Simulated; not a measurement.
# I2O2Br2, HSE06: a self-consistent calculation at fixed positions

Program: an electronic-structure code (development build), plane waves with its own PAW datasets. The cell is a known structure type with other elements put in, at an estimated volume. It was generated, and needn't be a real material.

## Input

Lengths are in Å, energies in eV and positions fractional. Keys for the starting density, mixing and convergence are left out.

```yaml
crystal:
  lattice:
    - [4.45199, 0.0, 0.0]
    - [0.0, 3.986152, 0.0]
    - [0.0, 0.0, 9.935898]
  atoms:
    - { symbol: I, position: [0.25, 0.25, 0.104] }
    - { symbol: I, position: [0.75, 0.75, 0.896] }
    - { symbol: O, position: [0.25, 0.75, 0.963] }
    - { symbol: O, position: [0.75, 0.25, 0.037] }
    - { symbol: Br, position: [0.25, 0.75, 0.328] }
    - { symbol: Br, position: [0.75, 0.25, 0.672] }
kpoints:
  mp_grid: { grid: [3, 3, 1], shift: [0, 0, 0] }
magnetization:
  spin_polarized: false
scf:
  occupations: { method: fermi_dirac }
hamiltonian:
  pseudopotentials: { kind: paw }
  xc: hse06
basis:
  ecutwfc: 420
```

## Result

The hybrid ran on the mesh above. Its free energy and density were then corrected to a 4×5×2 mesh, by adding the change that a PBE run showed between the two meshes.

- Free energy: -21729.5022 eV per cell, -3621.5837 eV per atom (its zero depends on the PAW datasets)
- Valence electrons: 60
- k-points at the start of the run: 4
- Spin: not polarised

Electrons near each atom are the smooth valence density's integral over a sphere (radii in Å: I 1.40, O 0.95, Br 1.40). The spheres may overlap, only waves up to 11 Å⁻¹ are summed, and the values aren't ionic charges.

| Atom | Electrons |
|---|---|
| I 1 | 14.75 |
| I 2 | 14.75 |
| O 3 | 5.48 |
| O 4 | 5.48 |
| Br 5 | 5.93 |
| Br 6 | 5.93 |

Long-wave Fourier components of the smooth valence density, as its integral over the cell times exp(-iG·r), in electrons:

| h k l | d, Å | Re | Im |
|---|---|---|---|
| 0 0 1 | 9.936 | 30.5 | 0.00 |
| 0 0 2 | 4.968 | 11.0 | 0.00 |
| 1 0 1 | 4.063 | -20.1 | 0.00 |
| 1 0 -1 | 4.063 | 20.1 | 0.00 |
| 0 1 1 | 3.700 | -9.39 | 0.00 |
| 0 1 -1 | 3.700 | 9.39 | 0.00 |
| 1 0 2 | 3.316 | -11.1 | 0.00 |
| 1 0 -2 | 3.316 | 11.1 | 0.00 |
| 0 0 3 | 3.312 | 5.80 | 0.00 |
| 0 1 2 | 3.109 | -28.7 | 0.00 |
| 0 1 -2 | 3.109 | 28.7 | 0.00 |
| 1 1 0 | 2.970 | -5.57 | 0.00 |
| 1 -1 0 | 2.970 | 5.57 | 0.00 |
| 1 1 1 | 2.845 | -9.18 | 0.00 |

This state isn't known to be the ground state.
